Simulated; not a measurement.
# B3La3Pt6, r2SCAN: a self-consistent calculation at fixed positions

Program: an electronic-structure code (development build), plane waves with its own PAW datasets. The cell is a slab in vacuum. It was generated, and needn't be a real material.

## Input

Lengths are in Å, energies in eV and positions fractional. Keys for the starting density, mixing and convergence are left out.

```yaml
crystal:
  lattice:
    - [7.791697, 0.0, 0.0]
    - [-0.01943, -5.463041, 0.0]
    - [0.0, 0.0, 21.01273953]
  atoms:
    - { symbol: B, position: [0.505092, 0.861308, 0.45434699] }
    - { symbol: B, position: [0.820987, 0.368254, 0.44115412] }
    - { symbol: B, position: [0.161689, 0.114444, 0.55940541] }
    - { symbol: La, position: [0.004946, 0.838871, 0.44389075] }
    - { symbol: La, position: [0.332647, 0.371739, 0.44721987] }
    - { symbol: La, position: [0.675458, 0.125788, 0.56067937] }
    - { symbol: Pt, position: [0.001931, 0.841157, 0.58957513] }
    - { symbol: Pt, position: [0.343541, 0.843162, 0.51976088] }
    - { symbol: Pt, position: [0.648277, 0.600039, 0.49305294] }
    - { symbol: Pt, position: [0.008042, 0.407836, 0.52664655] }
    - { symbol: Pt, position: [0.340133, 0.377836, 0.59548349] }
    - { symbol: Pt, position: [0.665666, 0.125706, 0.40451651] }
kpoints:
  mp_grid: { grid: [3, 4, 1], shift: [0.5, 0.0, 0.0] }
magnetization:
  spin_polarized: false
scf:
  occupations: { method: fermi_dirac }
  lower_state_search: "off"
hamiltonian:
  pseudopotentials: { kind: paw }
  xc: r2scan
efield:
  axis: 3
  dipole_correction: true
  amplitude: 0.137
basis:
  ecutwfc: 500
```

## Result

- Free energy: -94486.9192 eV per cell, -7873.9099 eV per atom (its zero depends on the PAW datasets)
- Energy extrapolated to zero smearing: -94486.8151 eV per cell
- Valence electrons: 150
- k-points at the start of the run: 7
- Spin: not polarised

Electrons near each atom are the smooth valence density's integral over a sphere (radii in Å: B 1.15, La 1.40, Pt 1.40). The spheres may overlap, only waves up to 11 Å⁻¹ are summed, and the values aren't ionic charges.

| Atom | Electrons |
|---|---|
| B 1 | 3.37 |
| B 2 | 2.93 |
| B 3 | 3.04 |
| La 4 | 8.19 |
| La 5 | 8.24 |
| La 6 | 8.18 |
| Pt 7 | 17.02 |
| Pt 8 | 17.35 |
| Pt 9 | 17.30 |
| Pt 10 | 17.13 |
| Pt 11 | 16.91 |
| Pt 12 | 17.17 |

Long-wave Fourier components of the smooth valence density, as the integral over the cell of the density times exp(-iG·r), in electrons:

| h k l | d, Å | Re | Im |
|---|---|---|---|
| 0 0 1 | 21.013 | -136 | 9.85 |
| 0 0 2 | 10.506 | 99.2 | -16.8 |
| 1 0 0 | 7.792 | -2.92 | -0.97 |
| 1 0 1 | 7.306 | 17.4 | 9.41 |
| 1 0 -1 | 7.306 | -12.1 | -7.30 |
| 0 0 3 | 7.004 | -53.4 | 18.9 |
| 1 0 2 | 6.258 | -25.9 | -15.2 |
| 1 0 -2 | 6.258 | 21.6 | 12.8 |
| 0 1 0 | 5.463 | -2.85 | -1.31 |
| 0 1 1 | 5.287 | 0.48 | -6.26 |
| 0 1 -1 | 5.287 | 8.31 | 4.31 |
| 0 0 4 | 5.253 | 13.4 | -16.5 |
| 1 0 3 | 5.209 | 25.9 | 16.8 |
| 1 0 -3 | 5.209 | -22.0 | -14.2 |

This state isn't known to be the ground state.
